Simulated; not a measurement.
# Ba2CuWO6, BLYP: a self-consistent calculation at fixed positions

Program: an electronic-structure code (development build), plane waves with its own PAW datasets. The cell is disordered. It was generated, and needn't be a real material.

## Input

Lengths are in Å, energies in eV and positions fractional. Keys for the starting density, mixing and convergence are left out.

```yaml
crystal:
  lattice:
    - [5.464268, -0.649143, -0.404611]
    - [-0.810796, 4.521712, 0.268784]
    - [-1.903277, 0.547864, 6.21148]
  atoms:
    - { symbol: Ba, position: [0.3629, 0.869277, 0.767806] }
    - { symbol: Ba, position: [0.172432, 0.417181, 0.330326] }
    - { symbol: Cu, position: [0.775022, 0.818002, 0.217711] }
    - { symbol: W, position: [0.806858, 0.517702, 0.84146] }
    - { symbol: O, position: [0.172497, 0.129011, 0.972971] }
    - { symbol: O, position: [0.901493, 0.565481, 0.525253] }
    - { symbol: O, position: [0.653449, 0.724574, 0.494064] }
    - { symbol: O, position: [0.626627, 0.281378, 0.52893] }
    - { symbol: O, position: [0.651311, 0.350264, 0.185113] }
    - { symbol: O, position: [0.810436, 0.08666, 0.489184] }
kpoints:
  mp_grid: { grid: [4, 4, 3], shift: [0.5, 0.5, 0.5] }
magnetization:
  spin_polarized: false
scf:
  occupations: { method: gaussian, width: 0.2214 }
  lower_state_search: "off"
hamiltonian:
  pseudopotentials: { kind: paw }
  xc: blyp
basis:
  ecutwfc: 420
```

## Result

- Free energy: -32376.5557 eV per cell, -3237.6556 eV per atom (its zero depends on the PAW datasets)
- Energy extrapolated to zero smearing: -32376.4309 eV per cell
- Valence electrons: 89
- k-points at the start of the run: 24
- Spin: not polarised

Electrons near each atom are the smooth valence density's integral over a sphere (radii in Å: Ba 1.40, Cu 1.40, W 1.40, O 0.95). The spheres may overlap, only waves up to 11 Å⁻¹ are summed, and the values aren't ionic charges.

| Atom | Electrons |
|---|---|
| Ba 1 | 7.52 |
| Ba 2 | 7.54 |
| Cu 3 | 18.57 |
| W 4 | 12.12 |
| O 5 | 5.38 |
| O 6 | 5.67 |
| O 7 | 5.63 |
| O 8 | 5.60 |
| O 9 | 5.47 |
| O 10 | 5.52 |

Long-wave Fourier components of the smooth valence density, as its integral over the cell times exp(-iG·r), in electrons:

| h k l | d, Å | Re | Im |
|---|---|---|---|
| 0 0 1 | 6.035 | -6.94 | -9.47 |
| 1 0 0 | 4.971 | 4.20 | 32.0 |
| 1 0 -1 | 4.678 | -9.81 | -5.38 |
| 0 1 0 | 4.379 | -5.77 | 8.67 |
| 1 -1 -1 | 3.826 | -6.57 | 12.2 |
| 1 -1 0 | 3.779 | 10.1 | -7.33 |
| 0 1 1 | 3.709 | 8.28 | -4.51 |
| 0 1 -1 | 3.400 | -2.42 | 5.10 |
| 1 0 1 | 3.330 | 14.1 | -9.31 |
| 1 0 -2 | 3.074 | -6.11 | -10.3 |
| 0 0 2 | 3.017 | -3.78 | 0.91 |
| 1 1 0 | 2.946 | -14.9 | -2.88 |
| 1 -1 -2 | 2.868 | -4.49 | 2.16 |
| 1 -1 1 | 2.810 | 16.4 | -22.8 |

This state isn't known to be the ground state.
